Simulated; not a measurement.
# Sm2Si4Ru4, PBE: a self-consistent calculation at fixed positions

Program: an electronic-structure code (development build), plane waves with its own PAW datasets. The cell is strained, with displaced atoms. It was generated, and needn't be a real material.

## Input

Lengths are in Å, energies in eV and positions fractional. Keys for the starting density, mixing and convergence are left out.

```yaml
crystal:
  lattice:
    - [-2.120235, 2.08001, 4.924044]
    - [4.153418, -0.059476, -0.011906]
    - [2.001282, 6.435439, -5.059778]
  atoms:
    - { symbol: Sm, position: [0.993133, 0.975138, 0.007286] }
    - { symbol: Sm, position: [0.490484, 0.005241, 0.492799] }
    - { symbol: Si, position: [0.048505, 0.385346, 0.308316] }
    - { symbol: Si, position: [0.560662, 0.368969, 0.812178] }
    - { symbol: Si, position: [0.441854, 0.642716, 0.196719] }
    - { symbol: Si, position: [0.929953, 0.615593, 0.68914] }
    - { symbol: Ru, position: [0.123534, 0.24935, 0.615416] }
    - { symbol: Ru, position: [0.630928, 0.239535, 0.12473] }
    - { symbol: Ru, position: [0.386978, 0.748618, 0.882563] }
    - { symbol: Ru, position: [0.872891, 0.756398, 0.374957] }
kpoints:
  mp_grid: { grid: [4, 5, 3], shift: [0.5, 0.0, 0.5] }
magnetization:
  spin_polarized: false
scf:
  occupations: { method: fermi_dirac }
  lower_state_search: "off"
hamiltonian:
  pseudopotentials: { kind: paw }
  xc: pbe
basis:
  ecutwfc: 420
```

## Result

- Free energy: -42546.0244 eV per cell, -4254.6024 eV per atom (its zero depends on the PAW datasets)
- Energy extrapolated to zero smearing: -42545.2443 eV per cell
- Valence electrons: 112
- k-points at the start of the run: 30
- Spin: not polarised

Electrons near each atom are the smooth valence density's integral over a sphere (radii in Å: Sm 1.40, Si 1.40, Ru 1.40). The spheres may overlap, only waves up to 11 Å⁻¹ are summed, and the values aren't ionic charges.

| Atom | Electrons |
|---|---|
| Sm 1 | 13.67 |
| Sm 2 | 13.67 |
| Si 3 | 3.94 |
| Si 4 | 3.80 |
| Si 5 | 3.82 |
| Si 6 | 3.66 |
| Ru 7 | 15.26 |
| Ru 8 | 15.37 |
| Ru 9 | 15.26 |
| Ru 10 | 15.37 |

Long-wave Fourier components of the smooth valence density, as its integral over the cell times exp(-iG·r), in electrons:

| h k l | d, Å | Re | Im |
|---|---|---|---|
| 0 0 1 | 7.910 | -0.18 | -2.54 |
| 1 0 0 | 5.136 | -0.37 | 1.47 |
| 1 0 -1 | 4.950 | -28.1 | 2.68 |
| 0 0 2 | 3.955 | 18.4 | 0.15 |
| 1 0 1 | 3.865 | 14.6 | 1.05 |
| 1 -1 -1 | 3.838 | 13.9 | -0.48 |
| 0 1 0 | 3.820 | 17.1 | 1.42 |
| 1 -1 0 | 3.702 | -0.18 | -0.20 |
| 1 0 -2 | 3.635 | 0.41 | 1.02 |
| 0 1 1 | 3.615 | 0.43 | 0.87 |
| 0 1 -1 | 3.288 | -0.12 | 4.24 |
| 1 -1 -2 | 3.248 | 0.57 | -0.54 |
| 1 -1 1 | 3.015 | -17.2 | 1.13 |
| 0 1 2 | 2.930 | -16.9 | 0.21 |

This state isn't known to be the ground state.
